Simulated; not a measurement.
# Li4Ga8W2, r2SCAN: a self-consistent calculation at fixed positions

Program: an electronic-structure code (development build), plane waves with its own PAW datasets. The cell is a known structure type with other elements put in, at an estimated volume. It was generated, and needn't be a real material.

## Input

Lengths are in Å, energies in eV and positions fractional. Keys for the starting density, mixing and convergence are left out.

```yaml
crystal:
  lattice:
    - [5.72659791, 3.49081098, 0.0]
    - [5.72659791, -3.49081098, 0.0]
    - [0.05759992, 0.0, -5.86209751]
  atoms:
    - { symbol: Li, position: [0.188, 0.464, 0.805] }
    - { symbol: Li, position: [0.536, 0.812, 0.695] }
    - { symbol: Li, position: [0.812, 0.536, 0.195] }
    - { symbol: Li, position: [0.464, 0.188, 0.305] }
    - { symbol: Ga, position: [0.484, 0.236, 0.621] }
    - { symbol: Ga, position: [0.764, 0.516, 0.879] }
    - { symbol: Ga, position: [0.516, 0.764, 0.379] }
    - { symbol: Ga, position: [0.236, 0.484, 0.121] }
    - { symbol: Ga, position: [0.031, 0.191, 0.437] }
    - { symbol: Ga, position: [0.809, 0.969, 0.063] }
    - { symbol: Ga, position: [0.969, 0.809, 0.563] }
    - { symbol: Ga, position: [0.191, 0.031, 0.937] }
    - { symbol: W, position: [0.8298, 0.1702, 0.75] }
    - { symbol: W, position: [0.1702, 0.8298, 0.25] }
kpoints:
  mp_grid: { grid: [3, 3, 3], shift: [0.5, 0.5, 0.0] }
magnetization:
  spin_polarized: false
scf:
  occupations: { method: fermi_dirac }
  lower_state_search: "off"
hamiltonian:
  pseudopotentials: { kind: paw }
  xc: r2scan
basis:
  ecutwfc: 500
```

## Result

- Free energy: -51921.6317 eV per cell, -3708.6880 eV per atom (its zero depends on the PAW datasets)
- Energy extrapolated to zero smearing: -51921.5369 eV per cell
- Valence electrons: 144
- k-points at the start of the run: 10
- Spin: not polarised

Electrons near each atom are the smooth valence density's integral over a sphere (radii in Å: Li 1.40, Ga 1.40, W 1.40). The spheres may overlap, only waves up to 11 Å⁻¹ are summed, and the values aren't ionic charges.

| Atom | Electrons |
|---|---|
| Li 1 | 3.50 |
| Li 2 | 3.50 |
| Li 3 | 3.50 |
| Li 4 | 3.50 |
| Ga 5 | 12.35 |
| Ga 6 | 12.35 |
| Ga 7 | 12.35 |
| Ga 8 | 12.35 |
| Ga 9 | 12.32 |
| Ga 10 | 12.32 |
| Ga 11 | 12.32 |
| Ga 12 | 12.32 |
| W 13 | 13.09 |
| W 14 | 13.09 |

Long-wave Fourier components of the smooth valence density, as its integral over the cell times exp(-iG·r), in electrons:

| h k l | d, Å | Re | Im |
|---|---|---|---|
| 0 1 0 | 5.961 | 18.4 | 0.00 |
| 1 0 0 | 5.961 | 18.4 | 0.00 |
| 1 1 0 | 5.726 | 16.9 | 0.00 |
| 0 1 1 | 4.191 | 15.2 | 0.00 |
| 1 0 1 | 4.191 | -15.2 | 0.00 |
| 0 1 -1 | 4.169 | -28.3 | 0.00 |
| 1 0 -1 | 4.169 | 28.3 | 0.00 |
| 1 -1 0 | 3.491 | 11.0 | 0.00 |
| 1 2 0 | 3.349 | 20.3 | 0.00 |
| 2 1 0 | 3.349 | 20.3 | 0.00 |
| 1 -1 1 | 2.999 | 17.5 | 0.00 |
| 1 -1 -1 | 2.999 | -17.5 | 0.00 |
| 0 2 0 | 2.981 | -4.05 | 0.00 |
| 2 0 0 | 2.981 | -4.05 | 0.00 |

This state isn't known to be the ground state.
